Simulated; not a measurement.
# K2OsCl6, r2SCAN: a self-consistent calculation at fixed positions

Program: an electronic-structure code (development build), plane waves with its own PAW datasets. The cell is disordered. It was generated, and needn't be a real material.

## Input

Lengths are in Å, energies in eV and positions fractional. Keys for the starting density, mixing and convergence are left out.

```yaml
crystal:
  lattice:
    - [5.845224, 0.814914, -0.002816]
    - [0.922506, 7.470916, -0.127799]
    - [-0.387948, 1.142681, 5.788293]
  atoms:
    - { symbol: K, position: [0.536776, 0.499549, 0.533153] }
    - { symbol: K, position: [0.096982, 0.241354, 0.9712] }
    - { symbol: Os, position: [0.884669, 0.049761, 0.487171] }
    - { symbol: Cl, position: [0.01836, 0.530022, 0.32049] }
    - { symbol: Cl, position: [0.012381, 0.664508, 0.692979] }
    - { symbol: Cl, position: [0.611067, 0.789889, 0.852347] }
    - { symbol: Cl, position: [0.63761, 0.109712, 0.902865] }
    - { symbol: Cl, position: [0.998128, 0.830799, 0.040337] }
    - { symbol: Cl, position: [0.364311, 0.125346, 0.491978] }
kpoints:
  mp_grid: { grid: [3, 3, 3], shift: [0.0, 0.0, 0.5] }
magnetization:
  spin_polarized: false
scf:
  occupations: { method: fermi_dirac }
  lower_state_search: "off"
hamiltonian:
  pseudopotentials: { kind: paw }
  xc: r2scan
basis:
  ecutwfc: 500
```

## Result

- Free energy: -20981.2190 eV per cell, -2331.2466 eV per atom (its zero depends on the PAW datasets)
- Energy extrapolated to zero smearing: -20981.0305 eV per cell
- Valence electrons: 76
- k-points at the start of the run: 14
- Spin: not polarised

Electrons near each atom are the smooth valence density's integral over a sphere (radii in Å: K 1.40, Os 1.40, Cl 1.28). The spheres may overlap, only waves up to 11 Å⁻¹ are summed, and the values aren't ionic charges.

| Atom | Electrons |
|---|---|
| K 1 | 7.81 |
| K 2 | 7.82 |
| Os 3 | 14.07 |
| Cl 4 | 6.13 |
| Cl 5 | 6.12 |
| Cl 6 | 6.16 |
| Cl 7 | 6.16 |
| Cl 8 | 6.08 |
| Cl 9 | 6.11 |

Long-wave Fourier components of the smooth valence density, as the integral over the cell of the density times exp(-iG·r), in electrons:

| h k l | d, Å | Re | Im |
|---|---|---|---|
| 0 1 0 | 7.150 | 10.6 | -2.55 |
| 0 0 1 | 5.808 | -9.78 | 8.18 |
| 1 0 0 | 5.680 | 14.0 | 8.95 |
| 1 1 0 | 5.177 | -0.45 | 10.9 |
| 0 1 1 | 4.977 | -2.41 | 6.43 |
| 1 0 -1 | 4.248 | 5.81 | 3.41 |
| 0 1 -1 | 4.151 | 4.54 | 1.14 |
| 1 1 1 | 3.973 | -12.5 | -5.27 |
| 1 -1 0 | 3.959 | 8.15 | 5.30 |
| 1 0 1 | 3.897 | -2.08 | -10.0 |
| 1 1 -1 | 3.764 | -11.3 | -2.62 |
| 0 2 0 | 3.575 | 5.14 | -14.9 |
| 1 -1 -1 | 3.549 | -3.72 | 0.37 |
| 1 2 0 | 3.476 | 0.23 | 5.17 |

This state isn't known to be the ground state.
